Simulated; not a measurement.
# Cu4Te6Hf2, a composed functional: a self-consistent calculation at fixed positions

Program: an electronic-structure code (development build), plane waves with its own PAW datasets. The cell is strained, with displaced atoms. It was generated, and needn't be a real material.

## Input

Lengths are in Å, energies in eV and positions fractional. Keys for the starting density, mixing and convergence are left out.

```yaml
crystal:
  lattice:
    - [0.000259, 4.121867, -0.02404]
    - [10.244283, -2.060289, 0.002181]
    - [0.919791, 0.042514, -7.173432]
  atoms:
    - { symbol: Cu, position: [0.927019, 0.905582, 0.160391] }
    - { symbol: Cu, position: [0.996288, 0.071899, 0.853383] }
    - { symbol: Te, position: [0.469514, 0.849917, 0.338218] }
    - { symbol: Te, position: [0.585422, 0.163187, 0.646832] }
    - { symbol: Te, position: [0.241671, 0.474834, 0.775597] }
    - { symbol: Te, position: [0.785459, 0.482386, 0.200687] }
    - { symbol: Cu, position: [0.261739, 0.596244, 0.418473] }
    - { symbol: Cu, position: [0.706338, 0.385841, 0.54404] }
    - { symbol: Te, position: [0.91491, 0.835093, 0.814752] }
    - { symbol: Te, position: [0.070961, 0.176907, 0.188595] }
    - { symbol: Hf, position: [0.323185, 0.697385, 0.068693] }
    - { symbol: Hf, position: [0.68342, 0.296994, 0.975618] }
kpoints:
  mp_grid: { grid: [5, 2, 3], shift: [0.5, 0.5, 0.0] }
magnetization:
  spin_polarized: false
scf:
  occupations: { method: gaussian, width: 0.0131 }
  lower_state_search: "off"
hamiltonian:
  pseudopotentials: { kind: paw }
  xc: { exchange: pbe, correlation: pbe }
basis:
  ecutwfc: 420
```

## Result

- Free energy: -99826.2189 eV per cell, -8318.8516 eV per atom (its zero depends on the PAW datasets)
- Energy extrapolated to zero smearing: -99826.2189 eV per cell
- Valence electrons: 224
- k-points at the start of the run: 15
- Spin: not polarised

Electrons near each atom are the smooth valence density's integral over a sphere (radii in Å: Cu 1.40, Te 1.40, Hf 1.40). The spheres may overlap, only waves up to 11 Å⁻¹ are summed, and the values aren't ionic charges.

| Atom | Electrons |
|---|---|
| Cu 1 | 18.83 |
| Cu 2 | 18.61 |
| Te 3 | 14.38 |
| Te 4 | 14.28 |
| Te 5 | 14.16 |
| Te 6 | 14.32 |
| Cu 7 | 18.44 |
| Cu 8 | 18.64 |
| Te 9 | 14.18 |
| Te 10 | 14.24 |
| Hf 11 | 23.91 |
| Hf 12 | 24.03 |

Long-wave Fourier components of the smooth valence density, as its integral over the cell times exp(-iG·r), in electrons:

| h k l | d, Å | Re | Im |
|---|---|---|---|
| 0 1 0 | 10.160 | -11.2 | -4.95 |
| 0 0 1 | 7.172 | 34.2 | -11.4 |
| 0 1 1 | 6.249 | 52.0 | 6.63 |
| 0 1 -1 | 5.535 | -12.3 | -3.50 |
| 0 2 0 | 5.080 | -9.61 | 10.9 |
| 0 2 1 | 4.421 | -21.7 | 5.66 |
| 1 -1 0 | 4.040 | -16.4 | 10.4 |
| 1 0 0 | 4.038 | 10.2 | 11.8 |
| 0 2 -1 | 3.916 | -25.9 | -4.74 |
| 0 0 2 | 3.586 | -0.72 | -5.97 |
| 1 0 1 | 3.576 | 15.0 | 6.22 |
| 1 -1 -1 | 3.542 | 7.65 | -4.53 |
| 0 1 2 | 3.526 | -37.2 | -6.23 |
| 1 -2 0 | 3.523 | 83.1 | -1.10 |

This state isn't known to be the ground state.
